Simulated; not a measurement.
# NaBeH3, PBE: a self-consistent calculation at fixed positions

Program: an electronic-structure code (development build), plane waves with its own PAW datasets. The cell is strained, with displaced atoms. It was generated, and needn't be a real material.

## Input

Lengths are in Å, energies in eV and positions fractional. Keys for the starting density, mixing and convergence are left out.

```yaml
crystal:
  lattice:
    - [3.331792, 0.001806, -0.030203]
    - [0.001806, 3.224479, -0.034298]
    - [-0.030203, -0.034298, 3.279271]
  atoms:
    - { symbol: Na, position: [0.515176, 0.503275, 0.514434] }
    - { symbol: Be, position: [0.992146, 0.997185, 0.0037] }
    - { symbol: H, position: [0.007603, 0.002532, 0.506879] }
    - { symbol: H, position: [0.48205, 0.000729, 0.988879] }
    - { symbol: H, position: [0.989619, 0.493203, 0.006329] }
kpoints:
  mp_grid: { grid: [5, 6, 6], shift: [0.0, 0.5, 0.5] }
magnetization:
  spin_polarized: false
scf:
  occupations: { method: cold, width: 0.2209 }
  lower_state_search: "off"
hamiltonian:
  pseudopotentials: { kind: paw }
  xc: pbe
basis:
  ecutwfc: 420
```

## Result

- Free energy: -1626.9864 eV per cell, -325.3973 eV per atom (its zero depends on the PAW datasets)
- Energy extrapolated to zero smearing: -1626.9864 eV per cell
- Valence electrons: 14
- k-points at the start of the run: 90
- Spin: not polarised

Electrons near each atom are the smooth valence density's integral over a sphere (radii in Å: Na 1.40, Be 1.31, H 0.66). The spheres may overlap, only waves up to 11 Å⁻¹ are summed, and the values aren't ionic charges.

| Atom | Electrons |
|---|---|
| Na 1 | 8.48 |
| Be 2 | 2.21 |
| H 3 | 0.71 |
| H 4 | 0.71 |
| H 5 | 0.72 |

Long-wave Fourier components of the smooth valence density, as its integral over the cell times exp(-iG·r), in electrons:

| h k l | d, Å | Re | Im |
|---|---|---|---|
| 1 0 0 | 3.331 | -5.41 | 0.63 |
| 0 0 1 | 3.278 | -5.41 | 0.67 |
| 0 1 0 | 3.224 | -5.42 | 0.10 |
| 1 0 -1 | 2.358 | 5.51 | 0.02 |
| 0 1 -1 | 2.323 | 5.43 | 0.31 |
| 1 1 0 | 2.318 | 5.40 | -0.84 |
| 1 -1 0 | 2.316 | 5.42 | -0.54 |
| 1 0 1 | 2.316 | 5.35 | -1.12 |
| 0 1 1 | 2.275 | 5.33 | -0.58 |
| 1 1 -1 | 1.918 | -6.53 | 0.04 |
| 1 -1 1 | 1.894 | -6.38 | 0.80 |
| 1 -1 -1 | 1.889 | -6.44 | -0.14 |
| 1 1 1 | 1.868 | -6.25 | 0.96 |
| 2 0 0 | 1.666 | 5.47 | -0.76 |

This state isn't known to be the ground state.
